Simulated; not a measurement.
# ScN, Hartree-Fock: a self-consistent calculation at fixed positions

Program: an electronic-structure code (development build), plane waves with its own PAW datasets. The cell is a known structure type with other elements put in, at an estimated volume. It was generated, and needn't be a real material.

## Input

Lengths are in Å, energies in eV and positions fractional. Keys for the starting density, mixing and convergence are left out.

```yaml
crystal:
  lattice:
    - [0.0, 2.223168, 2.223168]
    - [2.223168, 0.0, 2.223168]
    - [2.223168, 2.223168, 0.0]
  atoms:
    - { symbol: Sc, position: [0.0, 0.0, 0.0] }
    - { symbol: "N", position: [0.5, 0.5, 0.5] }
kpoints:
  mp_grid: { grid: [4, 4, 4], shift: [0, 0, 0] }
magnetization:
  spin_polarized: false
scf:
  occupations: { method: fermi_dirac }
hamiltonian:
  pseudopotentials: { kind: paw }
  xc: hf
basis:
  ecutwfc: 420
```

## Result

The hybrid ran on the mesh above. Its free energy and density were then corrected to a 7×7×7 mesh, by adding the change that a PBE run showed between the two meshes.

- Free energy: -2496.2262 eV per cell, -1248.1131 eV per atom (its zero depends on the PAW datasets)
- Valence electrons: 16
- k-points at the start of the run: 8
- Spin: not polarised

Electrons near each atom are the smooth valence density's integral over a sphere (radii in Å: Sc 1.40, N 1.02). The spheres may overlap, only waves up to 11 Å⁻¹ are summed, and the values aren't ionic charges.

| Atom | Electrons |
|---|---|
| Sc 1 | 9.83 |
| N 2 | 5.18 |

Long-wave Fourier components of the smooth valence density, as its integral over the cell times exp(-iG·r), in electrons:

| h k l | d, Å | Re | Im |
|---|---|---|---|
| 0 0 1 | 2.567 | 2.23 | 0.00 |
| 0 1 0 | 2.567 | 2.23 | 0.00 |
| 1 0 0 | 2.567 | 2.23 | 0.00 |
| 1 1 1 | 2.567 | 2.23 | 0.00 |
| 0 1 1 | 2.223 | 7.20 | 0.00 |
| 1 0 1 | 2.223 | 7.20 | 0.00 |
| 1 1 0 | 2.223 | 7.20 | 0.00 |
| 0 1 -1 | 1.572 | 3.74 | 0.00 |
| 1 0 -1 | 1.572 | 3.74 | 0.00 |
| 1 1 2 | 1.572 | 3.74 | 0.00 |
| 1 -1 0 | 1.572 | 3.74 | 0.00 |
| 1 2 1 | 1.572 | 3.74 | 0.00 |
| 2 1 1 | 1.572 | 3.74 | 0.00 |
| 0 1 2 | 1.341 | 1.13 | 0.00 |

This state isn't known to be the ground state.
